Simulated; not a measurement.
# O4Ga2Ag2, r2SCAN: a self-consistent calculation at fixed positions

Program: an electronic-structure code (development build), plane waves with its own PAW datasets. The cell is a known structure type with other elements put in, at an estimated volume. It was generated, and needn't be a real material.

## Input

Lengths are in Å, energies in eV and positions fractional. Keys for the starting density, mixing and convergence are left out.

```yaml
crystal:
  lattice:
    - [3.096149, 0.0, 0.0]
    - [-1.548075, 2.681349, 0.0]
    - [0.0, 0.0, 12.702893]
  atoms:
    - { symbol: O, position: [0.3333, 0.6667, 0.0792] }
    - { symbol: O, position: [0.6666, 0.3333, 0.5792] }
    - { symbol: O, position: [0.3333, 0.6667, 0.4208] }
    - { symbol: O, position: [0.6667, 0.3334, 0.9208] }
    - { symbol: Ga, position: [0.0, 0.0, 0.0] }
    - { symbol: Ga, position: [0.0, 0.0, 0.5] }
    - { symbol: Ag, position: [0.3333, 0.6667, 0.25] }
    - { symbol: Ag, position: [0.6666, 0.3333, 0.75] }
kpoints:
  mp_grid: { grid: [7, 7, 2], shift: [0.0, 0.0, 0.0] }
magnetization:
  spin_polarized: false
scf:
  occupations: { method: fermi_dirac }
  lower_state_search: "off"
hamiltonian:
  pseudopotentials: { kind: paw }
  xc: r2scan
basis:
  ecutwfc: 500
```

## Result

- Free energy: -25063.3357 eV per cell, -3132.9170 eV per atom (its zero depends on the PAW datasets)
- Energy extrapolated to zero smearing: -25063.3349 eV per cell
- Valence electrons: 88
- k-points at the start of the run: 50
- Spin: not polarised

Electrons near each atom are the smooth valence density's integral over a sphere (radii in Å: O 0.95, Ga 1.40, Ag 1.40). The spheres may overlap, only waves up to 11 Å⁻¹ are summed, and the values aren't ionic charges.

| Atom | Electrons |
|---|---|
| O 1 | 5.72 |
| O 2 | 5.72 |
| O 3 | 5.72 |
| O 4 | 5.72 |
| Ga 5 | 12.52 |
| Ga 6 | 12.52 |
| Ag 7 | 18.02 |
| Ag 8 | 18.02 |

Long-wave Fourier components of the smooth valence density, as the integral over the cell of the density times exp(-iG·r), in electrons:

| h k l | d, Å | Re | Im |
|---|---|---|---|
| 0 0 2 | 6.351 | 1.41 | 0.00 |
| 0 0 4 | 3.176 | 37.2 | 0.00 |
| 0 1 0 | 2.681 | -2.96 | 0.00 |
| 1 -1 0 | 2.681 | -2.96 | -0.01 |
| 1 0 0 | 2.681 | -2.96 | 0.00 |
| 0 1 1 | 2.623 | 26.4 | 0.00 |
| 0 1 -1 | 2.623 | -26.4 | 0.00 |
| 1 -1 1 | 2.623 | 26.3 | 0.01 |
| 1 -1 -1 | 2.623 | -26.3 | -0.01 |
| 1 0 1 | 2.623 | -26.3 | -0.01 |
| 1 0 -1 | 2.623 | 26.4 | 0.01 |
| 0 1 2 | 2.470 | 22.6 | 0.00 |
| 0 1 -2 | 2.470 | 22.6 | 0.00 |
| 1 -1 2 | 2.470 | 22.6 | 0.00 |

This state isn't known to be the ground state.
